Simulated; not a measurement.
# Cl4Rb2Dy, PBE: a self-consistent calculation at fixed positions

Program: an electronic-structure code (development build), plane waves with its own PAW datasets. The cell is a known structure type with other elements put in, then strained and with its atoms displaced. It was generated, and needn't be a real material.

## Input

Lengths are in Å, energies in eV and positions fractional. Keys for the starting density, mixing and convergence are left out.

```yaml
crystal:
  lattice:
    - [0.004946, 5.194141, -0.011128]
    - [5.18104, 0.004946, 0.002435]
    - [2.589102, 2.617327, -8.259237]
  atoms:
    - { symbol: Cl, position: [0.142668, 0.160953, 0.706988] }
    - { symbol: Cl, position: [0.869641, 0.843464, 0.291463] }
    - { symbol: Rb, position: [0.315305, 0.374769, 0.292499] }
    - { symbol: Rb, position: [0.705262, 0.635826, 0.719168] }
    - { symbol: Cl, position: [0.505577, 0.984497, 0.004659] }
    - { symbol: Cl, position: [0.001224, 0.506263, 0.983372] }
    - { symbol: Dy, position: [0.994269, 0.990275, 0.991523] }
kpoints:
  mp_grid: { grid: [4, 4, 2], shift: [0.5, 0.0, 0.0] }
magnetization:
  spin_polarized: false
scf:
  occupations: { method: fermi_dirac }
  lower_state_search: "off"
hamiltonian:
  pseudopotentials: { kind: paw }
  xc: pbe
basis:
  ecutwfc: 420
```

## Result

- Free energy: -21467.8632 eV per cell, -3066.8376 eV per atom (its zero depends on the PAW datasets)
- Energy extrapolated to zero smearing: -21467.4551 eV per cell
- Valence electrons: 66
- k-points at the start of the run: 16
- Spin: not polarised

Electrons near each atom are the smooth valence density's integral over a sphere (radii in Å: Cl 1.28, Rb 1.40, Dy 1.40). The spheres may overlap, only waves up to 11 Å⁻¹ are summed, and the values aren't ionic charges.

| Atom | Electrons |
|---|---|
| Cl 1 | 6.34 |
| Cl 2 | 6.29 |
| Rb 3 | 7.44 |
| Rb 4 | 7.45 |
| Cl 5 | 6.33 |
| Cl 6 | 6.34 |
| Dy 7 | 18.31 |

Long-wave Fourier components of the smooth valence density, as its integral over the cell times exp(-iG·r), in electrons:

| h k l | d, Å | Re | Im |
|---|---|---|---|
| 0 0 1 | 8.255 | 24.4 | 1.58 |
| 1 0 1 | 4.961 | 11.8 | 3.24 |
| 1 0 0 | 4.949 | 19.4 | 0.77 |
| 0 1 0 | 4.945 | 13.6 | 2.00 |
| 0 1 1 | 4.942 | 16.6 | 2.31 |
| 0 0 2 | 4.127 | 6.13 | 3.06 |
| 1 0 2 | 3.785 | 13.2 | 2.66 |
| 0 1 -1 | 3.774 | 15.0 | 1.57 |
| 0 1 2 | 3.771 | 16.1 | 0.83 |
| 1 0 -1 | 3.769 | 16.8 | -0.66 |
| 1 1 1 | 3.672 | 24.3 | -0.01 |
| 1 -1 0 | 3.665 | 24.0 | -0.43 |
| 1 1 2 | 3.358 | 3.39 | 2.18 |
| 1 -1 1 | 3.354 | 3.99 | 0.45 |

This state isn't known to be the ground state.
